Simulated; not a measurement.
# Ge8Er4Ir4, a composed functional: a self-consistent calculation at fixed positions

Program: an electronic-structure code (development build), plane waves with its own PAW datasets. The cell is a crystal's, with a point defect. It was generated, and needn't be a real material.

## Input

Lengths are in Å, energies in eV and positions fractional. Keys for the starting density, mixing and convergence are left out.

```yaml
crystal:
  lattice:
    - [-0.188082, -0.084794, 8.652913]
    - [4.244082, -0.057244, -0.089346]
    - [2.108317, 8.089328, -4.446959]
  atoms:
    - { symbol: Ge, position: [0.590965, 0.414286, 0.177696] }
    - { symbol: Ge, position: [0.419357, 0.554011, 0.835677] }
    - { symbol: Er, position: [0.723533, 0.772881, 0.468468] }
    - { symbol: Er, position: [0.335279, 0.212814, 0.592197] }
    - { symbol: Ge, position: [0.613511, 0.153835, 0.57171] }
    - { symbol: Ge, position: [0.04602, 0.816346, 0.401208] }
    - { symbol: Ge, position: [0.371158, 0.793905, 0.391292] }
    - { symbol: Ge, position: [0.921499, 0.221393, 0.58928] }
    - { symbol: Ge, position: [0.37886, 0.343116, 0.274811] }
    - { symbol: Ir, position: [0.094716, 0.670446, 0.676501] }
    - { symbol: Ir, position: [0.607876, 0.654529, 0.704024] }
    - { symbol: Ir, position: [0.898719, 0.42249, 0.279256] }
    - { symbol: Ge, position: [0.084052, 0.448938, 0.142741] }
    - { symbol: Ir, position: [0.905933, 0.594876, 0.849881] }
    - { symbol: Er, position: [0.27333, 0.02755, 0.031911] }
    - { symbol: Er, position: [0.745843, 0.996434, 0.986882] }
kpoints:
  mp_grid: { grid: [3, 4, 3], shift: [0.0, 0.0, 0.0] }
magnetization:
  spin_polarized: false
scf:
  occupations: { method: fermi_dirac }
  lower_state_search: "off"
hamiltonian:
  pseudopotentials: { kind: paw }
  xc: { exchange: { pbe: 0.6, slater: 0.4 }, correlation: pbe }
basis:
  ecutwfc: 420
```

## Result

- Free energy: -129017.6287 eV per cell, -8063.6018 eV per atom (its zero depends on the PAW datasets)
- Energy extrapolated to zero smearing: -129016.5674 eV per cell
- Valence electrons: 268
- k-points at the start of the run: 19
- Spin: not polarised

Electrons near each atom are the smooth valence density's integral over a sphere (radii in Å: Ge 1.40, Er 1.40, Ir 1.40). The spheres may overlap, only waves up to 11 Å⁻¹ are summed, and the values aren't ionic charges.

| Atom | Electrons |
|---|---|
| Ge 1 | 13.15 |
| Ge 2 | 13.18 |
| Er 3 | 20.51 |
| Er 4 | 20.26 |
| Ge 5 | 13.81 |
| Ge 6 | 13.42 |
| Ge 7 | 13.37 |
| Ge 8 | 13.29 |
| Ge 9 | 13.63 |
| Ir 10 | 16.17 |
| Ir 11 | 16.63 |
| Ir 12 | 16.22 |
| Ge 13 | 13.33 |
| Ir 14 | 16.16 |
| Er 15 | 20.04 |
| Er 16 | 19.94 |

Long-wave Fourier components of the smooth valence density, as the integral over the cell of the density times exp(-iG·r), in electrons:

| h k l | d, Å | Re | Im |
|---|---|---|---|
| 0 0 1 | 8.072 | -27.1 | 4.26 |
| 1 0 -1 | 7.686 | 14.3 | 0.20 |
| 1 0 0 | 7.559 | -6.42 | 8.47 |
| 1 0 -2 | 4.610 | 10.1 | 5.18 |
| 1 0 1 | 4.528 | -3.44 | -9.81 |
| 2 0 -1 | 4.323 | -23.0 | -1.29 |
| 0 1 0 | 4.129 | -15.5 | 6.41 |
| 0 1 1 | 4.074 | -17.5 | -5.06 |
| 0 0 2 | 4.036 | 13.9 | -17.1 |
| 1 -1 -1 | 3.873 | 1.91 | -4.79 |
| 2 0 -2 | 3.843 | -12.6 | -5.52 |
| 2 0 0 | 3.779 | -8.59 | 16.8 |
| 1 1 0 | 3.744 | -25.8 | 10.2 |
| 1 -1 0 | 3.514 | 5.80 | -14.6 |

This state isn't known to be the ground state. Spin polarisation was switched off, and a magnetic state may lie much lower.
